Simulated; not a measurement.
# NdO3V, a composed functional: a self-consistent calculation at fixed positions

Program: an electronic-structure code (development build), plane waves with its own PAW datasets. The cell matches entry 4124859 of the Crystallography Open Database, at 1.007 times its volume per atom.

## Input

Lengths are in Å, energies in eV and positions fractional. Keys for the starting density, mixing and convergence are left out.

```yaml
crystal:
  lattice:
    - [3.89962658, 0.0, 0.0]
    - [0.0, 3.89962658, 0.0]
    - [0.0, 0.0, 3.89962658]
  atoms:
    - { symbol: Nd, position: [0.0, 0.0, 0.0] }
    - { symbol: O, position: [0.5, 0.5, 0.0] }
    - { symbol: O, position: [0.0, 0.5, 0.5] }
    - { symbol: O, position: [0.5, 0.0, 0.5] }
    - { symbol: V, position: [0.5, 0.5, 0.5] }
kpoints:
  mp_grid: { grid: [5, 5, 5], shift: [0.0, 0.0, 0.0] }
magnetization:
  spin_polarized: false
scf:
  occupations: { method: methfessel_paxton, width: 0.0109 }
hamiltonian:
  pseudopotentials: { kind: paw }
  xc: { exchange: r2scan, correlation: pbe }
basis:
  ecutwfc: 500
```

## Result

- Free energy: -11971.5467 eV per cell, -2394.3093 eV per atom (its zero depends on the PAW datasets)
- Energy extrapolated to zero smearing: -11971.5467 eV per cell
- Valence electrons: 45
- k-points at the start of the run: 63 (the crystal's symmetry wasn't imposed)
- Spin: not polarised

Electrons near each atom are the smooth valence density's integral over a sphere (radii in Å: Nd 1.40, O 0.95, V 1.40). The spheres may overlap, only waves up to 11 Å⁻¹ are summed, and the values aren't ionic charges.

| Atom | Electrons |
|---|---|
| Nd 1 | 11.40 |
| O 2 | 5.77 |
| O 3 | 5.77 |
| O 4 | 5.77 |
| V 5 | 13.29 |

Long-wave Fourier components of the smooth valence density, as the integral over the cell of the density times exp(-iG·r), in electrons:

| h k l | d, Å | Re | Im |
|---|---|---|---|
| 0 0 1 | 3.900 | -6.21 | 0.00 |
| 0 1 0 | 3.900 | -6.21 | 0.00 |
| 1 0 0 | 3.900 | -6.21 | 0.00 |
| 0 1 1 | 2.757 | 9.33 | 0.00 |
| 0 1 -1 | 2.757 | 9.33 | 0.00 |
| 1 0 1 | 2.757 | 9.33 | 0.00 |
| 1 0 -1 | 2.757 | 9.33 | 0.00 |
| 1 1 0 | 2.757 | 9.33 | 0.00 |
| 1 -1 0 | 2.757 | 9.33 | 0.00 |
| 1 1 1 | 2.252 | 8.38 | 0.00 |
| 1 1 -1 | 2.252 | 8.47 | 0.00 |
| 1 -1 1 | 2.252 | 8.38 | 0.00 |
| 1 -1 -1 | 2.252 | 8.38 | 0.00 |
| 0 0 2 | 1.950 | 17.2 | 0.00 |

This state isn't known to be the ground state. Spin polarisation was switched off, and a magnetic state may lie much lower.
